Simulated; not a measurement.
# LuPd3, r2SCAN: a self-consistent calculation at fixed positions

Program: an electronic-structure code (development build), plane waves with its own PAW datasets. The cell is a known structure type with other elements put in, at an estimated volume. It was generated, and needn't be a real material.

## Input

Lengths are in Å, energies in eV and positions fractional. Keys for the starting density, mixing and convergence are left out.

```yaml
crystal:
  lattice:
    - [3.995117, 0.0, 0.0]
    - [0.0, 3.995117, 0.0]
    - [0.0, 0.0, 3.995117]
  atoms:
    - { symbol: Lu, position: [0.0, 0.0, 0.0] }
    - { symbol: Pd, position: [0.0, 0.5, 0.5] }
    - { symbol: Pd, position: [0.5, 0.0, 0.5] }
    - { symbol: Pd, position: [0.5, 0.5, 0.0] }
kpoints:
  mp_grid: { grid: [5, 5, 5], shift: [0.0, 0.0, 0.0] }
magnetization:
  spin_polarized: false
scf:
  occupations: { method: fermi_dirac }
  lower_state_search: "off"
hamiltonian:
  pseudopotentials: { kind: paw }
  xc: r2scan
basis:
  ecutwfc: 500
```

## Result

- Free energy: -35704.6423 eV per cell, -8926.1606 eV per atom (its zero depends on the PAW datasets)
- Energy extrapolated to zero smearing: -35704.6010 eV per cell
- Valence electrons: 79
- k-points at the start of the run: 10
- Spin: not polarised

Electrons near each atom are the smooth valence density's integral over a sphere (radii in Å: Lu 1.40, Pd 1.40). The spheres may overlap, only waves up to 11 Å⁻¹ are summed, and the values aren't ionic charges.

| Atom | Electrons |
|---|---|
| Lu 1 | 23.09 |
| Pd 2 | 17.49 |
| Pd 3 | 17.49 |
| Pd 4 | 17.49 |

Long-wave Fourier components of the smooth valence density, as its integral over the cell times exp(-iG·r), in electrons:

| h k l | d, Å | Re | Im |
|---|---|---|---|
| 0 0 1 | 3.995 | 5.77 | 0.00 |
| 0 1 0 | 3.995 | 5.77 | 0.00 |
| 1 0 0 | 3.995 | 5.77 | 0.00 |
| 0 1 1 | 2.825 | 5.47 | 0.00 |
| 0 1 -1 | 2.825 | 5.47 | 0.00 |
| 1 0 1 | 2.825 | 5.47 | 0.00 |
| 1 0 -1 | 2.825 | 5.47 | 0.00 |
| 1 1 0 | 2.825 | 5.47 | 0.00 |
| 1 -1 0 | 2.825 | 5.47 | 0.00 |
| 1 1 1 | 2.307 | 41.2 | 0.00 |
| 1 1 -1 | 2.307 | 41.2 | 0.00 |
| 1 -1 1 | 2.307 | 41.2 | 0.00 |
| 1 -1 -1 | 2.307 | 41.2 | 0.00 |
| 0 0 2 | 1.998 | 34.7 | 0.00 |

This state isn't known to be the ground state.
